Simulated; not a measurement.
# PdBiCa3, r2SCAN: a self-consistent calculation at fixed positions

Program: an electronic-structure code (development build), plane waves with its own PAW datasets. The cell is a known structure type with other elements put in, at an estimated volume. It was generated, and needn't be a real material.

## Input

Lengths are in Å, energies in eV and positions fractional. Keys for the starting density, mixing and convergence are left out.

```yaml
crystal:
  lattice:
    - [4.9181, 0.0, 0.0]
    - [0.0, 4.9181, 0.0]
    - [0.0, 0.0, 4.9181]
  atoms:
    - { symbol: Pd, position: [0.5, 0.5, 0.5] }
    - { symbol: Bi, position: [0.0, 0.0, 0.0] }
    - { symbol: Ca, position: [0.0, 0.5, 0.5] }
    - { symbol: Ca, position: [0.5, 0.0, 0.5] }
    - { symbol: Ca, position: [0.5, 0.5, 0.0] }
kpoints:
  mp_grid: { grid: [4, 4, 4], shift: [0.5, 0.5, 0.5] }
magnetization:
  spin_polarized: false
scf:
  occupations: { method: gaussian, width: 0.0603 }
  lower_state_search: "off"
hamiltonian:
  pseudopotentials: { kind: paw }
  xc: r2scan
basis:
  ecutwfc: 500
```

## Result

- Free energy: -24862.8959 eV per cell, -4972.5792 eV per atom (its zero depends on the PAW datasets)
- Energy extrapolated to zero smearing: -24862.8882 eV per cell
- Valence electrons: 63
- k-points at the start of the run: 4
- Spin: not polarised

Electrons near each atom are the smooth valence density's integral over a sphere (radii in Å: Pd 1.40, Bi 1.40, Ca 1.40). The spheres may overlap, only waves up to 11 Å⁻¹ are summed, and the values aren't ionic charges.

| Atom | Electrons |
|---|---|
| Pd 1 | 17.92 |
| Bi 2 | 12.98 |
| Ca 3 | 8.79 |
| Ca 4 | 8.79 |
| Ca 5 | 8.79 |

Long-wave Fourier components of the smooth valence density, as its integral over the cell times exp(-iG·r), in electrons:

| h k l | d, Å | Re | Im |
|---|---|---|---|
| 0 0 1 | 4.918 | -11.3 | 0.00 |
| 0 1 0 | 4.918 | -11.3 | 0.00 |
| 1 0 0 | 4.918 | -11.3 | 0.00 |
| 0 1 1 | 3.478 | 16.0 | 0.00 |
| 0 1 -1 | 3.478 | 16.0 | 0.00 |
| 1 0 1 | 3.478 | 16.0 | 0.00 |
| 1 0 -1 | 3.478 | 16.0 | 0.00 |
| 1 1 0 | 3.478 | 16.0 | 0.00 |
| 1 -1 0 | 3.478 | 16.0 | 0.00 |
| 1 1 1 | 2.840 | 12.3 | 0.00 |
| 1 1 -1 | 2.840 | 12.3 | 0.00 |
| 1 -1 1 | 2.840 | 12.3 | 0.00 |
| 1 -1 -1 | 2.840 | 12.3 | 0.00 |
| 0 0 2 | 2.459 | 29.7 | 0.00 |

This state isn't known to be the ground state.
